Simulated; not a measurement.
# MnFe2Si, PBE: a self-consistent calculation at fixed positions

Program: an electronic-structure code (development build), plane waves with its own PAW datasets. The cell is strained, with displaced atoms. It was generated, and needn't be a real material.

## Input

Lengths are in Å, energies in eV and positions fractional. Keys for the starting density, mixing and convergence are left out.

```yaml
crystal:
  lattice:
    - [-0.053827, 2.826617, 2.858388]
    - [2.842392, -0.017713, 2.822274]
    - [2.875627, 2.823738, -0.050948]
  atoms:
    - { symbol: Mn, position: [0.020853, 0.952756, 0.967862] }
    - { symbol: Fe, position: [0.255786, 0.23088, 0.28657] }
    - { symbol: Fe, position: [0.78974, 0.748495, 0.674087] }
    - { symbol: Si, position: [0.476097, 0.49933, 0.515727] }
kpoints:
  mp_grid: { grid: [5, 6, 5], shift: [0.0, 0.0, 0.0] }
magnetization:
  spin_polarized: false
scf:
  occupations: { method: cold, width: 0.206 }
  lower_state_search: "off"
hamiltonian:
  pseudopotentials: { kind: paw }
  xc: pbe
basis:
  ecutwfc: 420
```

## Result

- Free energy: -13495.4646 eV per cell, -3373.8662 eV per atom (its zero depends on the PAW datasets)
- Energy extrapolated to zero smearing: -13495.4517 eV per cell
- Valence electrons: 51
- k-points at the start of the run: 76
- Spin: not polarised

Electrons near each atom are the smooth valence density's integral over a sphere (radii in Å: Mn 1.40, Fe 1.40, Si 1.40). The spheres may overlap, only waves up to 11 Å⁻¹ are summed, and the values aren't ionic charges.

| Atom | Electrons |
|---|---|
| Mn 1 | 14.95 |
| Fe 2 | 16.20 |
| Fe 3 | 16.21 |
| Si 4 | 3.83 |

Long-wave Fourier components of the smooth valence density, as the integral over the cell of the density times exp(-iG·r), in electrons:

| h k l | d, Å | Re | Im |
|---|---|---|---|
| 1 0 0 | 3.339 | 12.2 | -2.05 |
| 0 0 1 | 3.335 | 1.04 | 1.33 |
| 0 1 0 | 3.285 | 10.5 | 3.31 |
| 1 1 1 | 3.257 | 13.5 | 4.07 |
| 0 1 1 | 2.885 | -11.2 | 0.75 |
| 1 1 0 | 2.865 | -11.1 | 3.59 |
| 1 0 1 | 2.834 | -10.6 | 1.21 |
| 1 0 -1 | 2.064 | 22.2 | -6.54 |
| 1 -1 0 | 2.029 | 23.4 | -6.61 |
| 0 1 -1 | 2.020 | 23.0 | -0.19 |
| 1 1 2 | 2.014 | 20.5 | 6.44 |
| 2 1 1 | 2.009 | 23.9 | 0.12 |
| 1 2 1 | 2.003 | 22.3 | 6.40 |
| 1 -1 -1 | 1.753 | -0.13 | -1.91 |

This state isn't known to be the ground state. Spin polarisation was switched off, and a magnetic state may lie much lower.
